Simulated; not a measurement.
# Ho2Te6, PBE: a self-consistent calculation at fixed positions

Program: an electronic-structure code (development build), plane waves with its own PAW datasets. The cell is strained, with displaced atoms. It was generated, and needn't be a real material.

## Input

Lengths are in Å, energies in eV and positions fractional. Keys for the starting density, mixing and convergence are left out.

```yaml
crystal:
  lattice:
    - [4.421293, 0.1054, 0.04821]
    - [1.899526, -12.89456, -0.066247]
    - [-0.048234, -0.030624, -4.286417]
  atoms:
    - { symbol: Ho, position: [0.181549, 0.663094, 0.73183] }
    - { symbol: Ho, position: [0.848678, 0.336719, 0.259499] }
    - { symbol: Te, position: [0.286079, 0.411166, 0.742335] }
    - { symbol: Te, position: [0.683255, 0.584927, 0.250075] }
    - { symbol: Te, position: [0.417689, 0.150826, 0.255465] }
    - { symbol: Te, position: [0.581645, 0.854302, 0.755389] }
    - { symbol: Te, position: [0.078325, 0.849206, 0.262481] }
    - { symbol: Te, position: [0.908232, 0.135495, 0.754254] }
kpoints:
  mp_grid: { grid: [4, 2, 4], shift: [0.0, 0.5, 0.5] }
magnetization:
  spin_polarized: false
scf:
  occupations: { method: fermi_dirac }
  lower_state_search: "off"
hamiltonian:
  pseudopotentials: { kind: paw }
  xc: pbe
basis:
  ecutwfc: 420
```

## Result

- Free energy: -64520.2950 eV per cell, -8065.0369 eV per atom (its zero depends on the PAW datasets)
- Energy extrapolated to zero smearing: -64519.5865 eV per cell
- Valence electrons: 138
- k-points at the start of the run: 16
- Spin: not polarised

Electrons near each atom are the smooth valence density's integral over a sphere (radii in Å: Ho 1.40, Te 1.40). The spheres may overlap, only waves up to 11 Å⁻¹ are summed, and the values aren't ionic charges.

| Atom | Electrons |
|---|---|
| Ho 1 | 18.88 |
| Ho 2 | 18.87 |
| Te 3 | 14.14 |
| Te 4 | 14.13 |
| Te 5 | 14.04 |
| Te 6 | 14.03 |
| Te 7 | 14.05 |
| Te 8 | 14.01 |

Long-wave Fourier components of the smooth valence density, as its integral over the cell times exp(-iG·r), in electrons:

| h k l | d, Å | Re | Im |
|---|---|---|---|
| 0 1 0 | 12.935 | -9.94 | 0.29 |
| 0 2 0 | 6.468 | -18.6 | -0.05 |
| 1 0 0 | 4.388 | 8.54 | -1.51 |
| 1 1 0 | 4.320 | 10.7 | 0.24 |
| 0 3 0 | 4.312 | -9.31 | -1.90 |
| 0 0 1 | 4.285 | -4.08 | -0.07 |
| 0 1 1 | 4.084 | -14.0 | 0.59 |
| 0 1 -1 | 4.052 | 17.2 | -2.16 |
| 1 -1 0 | 4.009 | -13.7 | 4.48 |
| 1 2 0 | 3.857 | -13.7 | 5.96 |
| 0 2 1 | 3.595 | 8.93 | 2.12 |
| 0 2 -1 | 3.551 | -6.41 | -2.34 |
| 1 -2 0 | 3.441 | -4.33 | -1.73 |
| 1 3 0 | 3.283 | -1.59 | -6.81 |

This state isn't known to be the ground state.
